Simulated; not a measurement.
# PdLi2O2, PBE with spin-orbit coupling: a self-consistent calculation at fixed positions

Program: an electronic-structure code (development build), plane waves with its own PAW datasets. The cell is strained, with displaced atoms. It was generated, and needn't be a real material.

## Input

Lengths are in Å, energies in eV and positions fractional. Keys for the starting density, mixing and convergence are left out.

```yaml
crystal:
  lattice:
    - [0.039093, 3.027069, -0.062853]
    - [3.737796, 0.049145, -0.016505]
    - [1.909084, 1.636918, -4.70545]
  atoms:
    - { symbol: Pd, position: [0.051204, 0.063749, 0.983869], spin: 1, spin_axis: [0.35782, 0.30681, -0.88195] }
    - { symbol: Li, position: [0.266749, 0.236583, 0.485819] }
    - { symbol: Li, position: [0.724946, 0.732492, 0.512477] }
    - { symbol: O, position: [0.62024, 0.177407, 0.726014] }
    - { symbol: O, position: [0.318933, 0.860655, 0.317251] }
kpoints:
  mp_grid: { grid: [6, 5, 4], shift: [0.0, 0.5, 0.5] }
magnetization:
  noncollinear: true
  spin_orbit: true
scf:
  occupations: { method: fermi_dirac }
hamiltonian:
  pseudopotentials: { kind: paw_fr }
  xc: pbe
basis:
  ecutwfc: 420
```

## Result

- Free energy: -8519.5611 eV per cell, -1703.9122 eV per atom (its zero depends on the PAW datasets)
- Energy extrapolated to zero smearing: -8519.5608 eV per cell
- Valence electrons: 36
- k-points at the start of the run: 120
- Spin: spinor wavefunctions, with every site's spin moment under 0.01 μB

Electrons near each atom are the smooth valence density's integral over a sphere (radii in Å: Pd 1.40, Li 1.40, O 0.95). The spheres may overlap, only waves up to 11 Å⁻¹ are summed, and the values aren't ionic charges.

| Atom | Electrons |
|---|---|
| Pd 1 | 17.83 |
| Li 2 | 4.02 |
| Li 3 | 4.50 |
| O 4 | 5.83 |
| O 5 | 5.70 |

Long-wave Fourier components of the smooth valence density, as the integral over the cell of the density times exp(-iG·r), in electrons:

| h k l | d, Å | Re | Im |
|---|---|---|---|
| 0 0 1 | 4.663 | 7.01 | 1.83 |
| 0 1 1 | 3.478 | 18.0 | -5.43 |
| 0 1 0 | 3.459 | 16.8 | -5.51 |
| 1 0 1 | 2.913 | 5.89 | -2.75 |
| 1 0 0 | 2.842 | 5.18 | -4.51 |
| 0 1 2 | 2.399 | 3.27 | 0.89 |
| 1 1 1 | 2.381 | 3.47 | -4.52 |
| 0 1 -1 | 2.380 | 1.22 | -4.55 |
| 0 0 2 | 2.331 | 6.42 | 3.56 |
| 1 -1 0 | 2.322 | 5.42 | -1.75 |
| 1 0 2 | 2.214 | 15.2 | -1.52 |
| 1 1 2 | 2.154 | 5.41 | -4.79 |
| 1 0 -1 | 2.124 | 14.1 | -1.35 |
| 1 -1 1 | 2.101 | 6.89 | 2.04 |

This state isn't known to be the ground state.
